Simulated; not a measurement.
# Y2O2Cl2, r2SCAN: a self-consistent calculation at fixed positions

Program: an electronic-structure code (development build), plane waves with its own PAW datasets. The cell matches entry 9009190 of the Crystallography Open Database, at 0.976 times its volume per atom.

## Input

Lengths are in Å, energies in eV and positions fractional. Keys for the starting density, mixing and convergence are left out.

```yaml
crystal:
  lattice:
    - [3.87143794, 0.0, 0.0]
    - [0.0, 3.87143794, 0.0]
    - [0.0, 0.0, 6.5436526]
  atoms:
    - { symbol: "Y", position: [0.0, 0.5, 0.18] }
    - { symbol: "Y", position: [0.5, 0.0, 0.82] }
    - { symbol: O, position: [0.0, 0.0, 0.0] }
    - { symbol: O, position: [0.5, 0.5, 0.0] }
    - { symbol: Cl, position: [0.0, 0.5, 0.64] }
    - { symbol: Cl, position: [0.5, 0.0, 0.36] }
kpoints:
  mp_grid: { grid: [5, 5, 3], shift: [0.5, 0.5, 0.5] }
magnetization:
  spin_polarized: false
scf:
  occupations: { method: fermi_dirac, width: 0.0648 }
  lower_state_search: "off"
hamiltonian:
  pseudopotentials: { kind: paw }
  xc: r2scan
basis:
  ecutwfc: 500
```

## Result

- Free energy: -11038.8569 eV per cell, -1839.8095 eV per atom (its zero depends on the PAW datasets)
- Energy extrapolated to zero smearing: -11038.8569 eV per cell
- Valence electrons: 48
- k-points at the start of the run: 12
- Spin: not polarised

Electrons near each atom are the smooth valence density's integral over a sphere (radii in Å: Y 1.40, O 0.95, Cl 1.28). The spheres may overlap, only waves up to 11 Å⁻¹ are summed, and the values aren't ionic charges.

| Atom | Electrons |
|---|---|
| Y 1 | 8.91 |
| Y 2 | 8.91 |
| O 3 | 5.79 |
| O 4 | 5.79 |
| Cl 5 | 6.31 |
| Cl 6 | 6.31 |

Long-wave Fourier components of the smooth valence density, as its integral over the cell times exp(-iG·r), in electrons:

| h k l | d, Å | Re | Im |
|---|---|---|---|
| 0 0 1 | 6.544 | 11.5 | 0.00 |
| 0 1 1 | 3.332 | 0.00 | 4.31 |
| 0 1 -1 | 3.332 | 0.00 | -4.31 |
| 1 0 1 | 3.332 | 0.00 | -4.31 |
| 1 0 -1 | 3.332 | 0.00 | 4.31 |
| 0 0 2 | 3.272 | 1.01 | 0.00 |
| 1 1 0 | 2.737 | -6.91 | 0.00 |
| 1 -1 0 | 2.737 | -6.91 | 0.00 |
| 1 1 1 | 2.525 | 7.88 | 0.00 |
| 1 1 -1 | 2.525 | 7.88 | 0.00 |
| 1 -1 1 | 2.525 | 7.88 | 0.00 |
| 1 -1 -1 | 2.525 | 7.88 | 0.00 |
| 0 1 2 | 2.499 | 0.00 | 11.5 |
| 0 1 -2 | 2.499 | 0.00 | -11.5 |

This state isn't known to be the ground state.
